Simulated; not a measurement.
# Zn4Pd2O8, a composed functional: a self-consistent calculation at fixed positions

Program: an electronic-structure code (development build), plane waves with its own PAW datasets. The cell is a slab in vacuum. It was generated, and needn't be a real material.

## Input

Lengths are in Å, energies in eV and positions fractional. Keys for the starting density, mixing and convergence are left out.

```yaml
crystal:
  lattice:
    - [5.97686, 0.0, 0.0]
    - [-3.069352, 5.234149, 0.0]
    - [0.0, 0.0, 20.83794012]
  atoms:
    - { symbol: Zn, position: [0.19295, 0.803335, 0.582964] }
    - { symbol: Zn, position: [0.882278, 0.629198, 0.47261303] }
    - { symbol: Zn, position: [0.689794, 0.251295, 0.59124421] }
    - { symbol: Zn, position: [0.680771, 0.782193, 0.5920902] }
    - { symbol: Pd, position: [0.525568, 0.940755, 0.448606] }
    - { symbol: Pd, position: [0.2431, 0.292602, 0.50243576] }
    - { symbol: O, position: [0.548302, 0.455826, 0.53592906] }
    - { symbol: O, position: [0.545829, 0.940729, 0.53321579] }
    - { symbol: O, position: [0.068333, 0.966185, 0.53124157] }
    - { symbol: O, position: [0.73476, 0.801364, 0.41464207] }
    - { symbol: O, position: [0.219932, 0.296459, 0.4079098] }
    - { symbol: O, position: [0.234117, 0.799574, 0.4175903] }
    - { symbol: O, position: [0.030527, 0.449803, 0.53046614] }
    - { symbol: O, position: [0.700034, 0.285596, 0.4140885] }
kpoints:
  mp_grid: { grid: [4, 4, 1], shift: [0.0, 0.5, 0.0] }
magnetization:
  spin_polarized: false
scf:
  occupations: { method: fermi_dirac }
  lower_state_search: "off"
hamiltonian:
  pseudopotentials: { kind: paw }
  xc: { exchange: r2scan, correlation: pbesol }
efield:
  axis: 3
  dipole_correction: true
  amplitude: 0.117
basis:
  ecutwfc: 500
```

## Result

- Free energy: -31846.2829 eV per cell, -2274.7345 eV per atom (its zero depends on the PAW datasets)
- Energy extrapolated to zero smearing: -31846.1560 eV per cell
- Valence electrons: 132
- k-points at the start of the run: 8
- Spin: not polarised

Electrons near each atom are the smooth valence density's integral over a sphere (radii in Å: Zn 1.40, Pd 1.40, O 0.95). The spheres may overlap, only waves up to 11 Å⁻¹ are summed, and the values aren't ionic charges.

| Atom | Electrons |
|---|---|
| Zn 1 | 11.48 |
| Zn 2 | 11.37 |
| Zn 3 | 11.16 |
| Zn 4 | 11.21 |
| Pd 5 | 18.60 |
| Pd 6 | 18.22 |
| O 7 | 5.83 |
| O 8 | 5.86 |
| O 9 | 5.79 |
| O 10 | 5.49 |
| O 11 | 5.32 |
| O 12 | 5.76 |
| O 13 | 5.64 |
| O 14 | 5.46 |

Long-wave Fourier components of the smooth valence density, as its integral over the cell times exp(-iG·r), in electrons:

| h k l | d, Å | Re | Im |
|---|---|---|---|
| 0 0 1 | 20.838 | -120 | 3.79 |
| 0 0 2 | 10.419 | 89.2 | -5.75 |
| 0 0 3 | 6.946 | -48.7 | 5.13 |
| 0 1 0 | 5.234 | 8.96 | 7.61 |
| 1 -1 0 | 5.225 | -8.00 | -2.84 |
| 0 0 4 | 5.210 | 10.8 | -2.53 |
| 1 0 0 | 5.156 | -11.8 | 3.38 |
| 0 1 1 | 5.077 | -9.40 | -6.84 |
| 0 1 -1 | 5.077 | -5.46 | -5.39 |
| 1 -1 1 | 5.068 | 8.92 | 2.05 |
| 1 -1 -1 | 5.068 | 3.54 | 3.21 |
| 1 0 1 | 5.005 | 6.57 | -0.68 |
| 1 0 -1 | 5.005 | 13.6 | -2.19 |
| 0 1 2 | 4.677 | 5.82 | 3.80 |

This state isn't known to be the ground state.
